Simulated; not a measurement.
# Sc2Sn2O2C2, r2SCAN: a self-consistent calculation at fixed positions

Program: an electronic-structure code (development build), plane waves with its own PAW datasets. The cell is a known structure type with other elements put in, at an estimated volume. It was generated, and needn't be a real material.

## Input

Lengths are in Å, energies in eV and positions fractional. Keys for the starting density, mixing and convergence are left out.

```yaml
crystal:
  lattice:
    - [1.756233, 3.041878, 0.0]
    - [-1.756233, 3.041878, 0.0]
    - [0.0, -2.027919, 10.816433]
  atoms:
    - { symbol: Sc, position: [0.0, 0.0, 0.0] }
    - { symbol: Sc, position: [0.5, 0.5, 0.5] }
    - { symbol: Sn, position: [0.73919, 0.73919, 0.21757] }
    - { symbol: Sn, position: [0.26081, 0.26081, 0.78243] }
    - { symbol: O, position: [0.19972, 0.19972, 0.59916] }
    - { symbol: O, position: [0.80028, 0.80028, 0.40084] }
    - { symbol: C, position: [0.61816, 0.61816, 0.85448] }
    - { symbol: C, position: [0.38184, 0.38184, 0.14552] }
kpoints:
  mp_grid: { grid: [6, 6, 2], shift: [0.5, 0.5, 0.5] }
magnetization:
  spin_polarized: false
scf:
  occupations: { method: fermi_dirac }
  lower_state_search: "off"
hamiltonian:
  pseudopotentials: { kind: paw }
  xc: r2scan
basis:
  ecutwfc: 500
```

## Result

- Free energy: -18000.5784 eV per cell, -2250.0723 eV per atom (its zero depends on the PAW datasets)
- Energy extrapolated to zero smearing: -18000.4999 eV per cell
- Valence electrons: 70
- k-points at the start of the run: 21
- Spin: not polarised

Electrons near each atom are the smooth valence density's integral over a sphere (radii in Å: Sc 1.40, Sn 1.40, O 0.95, C 1.06). The spheres may overlap, only waves up to 11 Å⁻¹ are summed, and the values aren't ionic charges.

| Atom | Electrons |
|---|---|
| Sc 1 | 9.60 |
| Sc 2 | 9.47 |
| Sn 3 | 12.68 |
| Sn 4 | 12.68 |
| O 5 | 5.75 |
| O 6 | 5.75 |
| C 7 | 3.81 |
| C 8 | 3.81 |

Long-wave Fourier components of the smooth valence density, as its integral over the cell times exp(-iG·r), in electrons:

| h k l | d, Å | Re | Im |
|---|---|---|---|
| 0 0 1 | 10.816 | 0.60 | 0.00 |
| 0 0 2 | 5.408 | -1.33 | 0.00 |
| 0 0 3 | 3.606 | -13.0 | 0.00 |
| 0 1 0 | 3.029 | -1.96 | 0.00 |
| 1 0 0 | 3.029 | -1.96 | 0.00 |
| 1 1 -1 | 3.029 | -1.96 | 0.00 |
| 0 1 -1 | 2.990 | -10.4 | 0.00 |
| 1 0 -1 | 2.990 | -10.4 | 0.00 |
| 1 1 0 | 2.990 | -10.4 | 0.00 |
| 0 1 1 | 2.848 | 25.1 | 0.00 |
| 1 0 1 | 2.848 | 25.1 | 0.00 |
| 1 1 -2 | 2.848 | 25.1 | 0.00 |
| 0 1 -2 | 2.754 | 7.30 | 0.00 |
| 1 0 -2 | 2.754 | 7.30 | 0.00 |

This state isn't known to be the ground state.
